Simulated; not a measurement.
# In4, r2SCAN with spin-orbit coupling: a self-consistent calculation at fixed positions

Program: an electronic-structure code (development build), plane waves with its own PAW datasets. The cell is a known structure type with other elements put in, then strained and with its atoms displaced. It was generated, and needn't be a real material.

## Input

Lengths are in Å, energies in eV and positions fractional. Keys for the starting density, mixing and convergence are left out.

```yaml
crystal:
  lattice:
    - [2.562234, 4.374411, 0.025798]
    - [2.579738, -4.384746, 0.048202]
    - [-0.074017, 0.01323, -5.232031]
  atoms:
    - { symbol: In, position: [0.149661, 0.818378, 0.884872] }
    - { symbol: In, position: [0.295174, 0.623922, 0.416103] }
    - { symbol: In, position: [0.886142, 0.189941, 0.06331] }
    - { symbol: In, position: [0.673565, 0.351113, 0.606331] }
kpoints:
  mp_grid: { grid: [4, 4, 4], shift: [0.5, 0.0, 0.0] }
magnetization:
  noncollinear: true
  spin_orbit: true
scf:
  occupations: { method: fermi_dirac }
hamiltonian:
  pseudopotentials: { kind: paw_fr }
  xc: r2scan
basis:
  ecutwfc: 500
```

## Result

- Free energy: -22408.3543 eV per cell, -5602.0886 eV per atom (its zero depends on the PAW datasets)
- Energy extrapolated to zero smearing: -22408.3306 eV per cell
- Valence electrons: 52
- k-points at the start of the run: 32
- Spin: spinor wavefunctions, with every site's spin moment under 0.01 μB

Electrons near each atom are the smooth valence density's integral over a sphere (radii in Å: In 1.40). The spheres may overlap, only waves up to 11 Å⁻¹ are summed, and the values aren't ionic charges.

| Atom | Electrons |
|---|---|
| In 1 | 11.49 |
| In 2 | 11.46 |
| In 3 | 11.46 |
| In 4 | 11.46 |

Long-wave Fourier components of the smooth valence density, as its integral over the cell times exp(-iG·r), in electrons:

| h k l | d, Å | Re | Im |
|---|---|---|---|
| 0 0 1 | 5.230 | 0.24 | 4.11 |
| 0 1 0 | 4.441 | -5.11 | -1.21 |
| 1 0 0 | 4.426 | 5.91 | -2.22 |
| 1 -1 0 | 4.380 | -16.9 | 0.51 |
| 0 1 -1 | 3.432 | 15.5 | -2.32 |
| 1 0 -1 | 3.416 | 16.7 | 1.51 |
| 1 -1 1 | 3.366 | 16.8 | -0.58 |
| 1 -1 -1 | 3.350 | -15.3 | 3.21 |
| 1 0 1 | 3.342 | 12.4 | 0.70 |
| 0 1 1 | 3.341 | 13.4 | -0.21 |
| 0 0 2 | 2.615 | 10.3 | 1.15 |
| 1 1 0 | 2.570 | 24.1 | 0.46 |
| 1 -2 0 | 2.543 | -0.29 | 0.03 |
| 2 -1 0 | 2.534 | 0.69 | 3.91 |

This state isn't known to be the ground state.
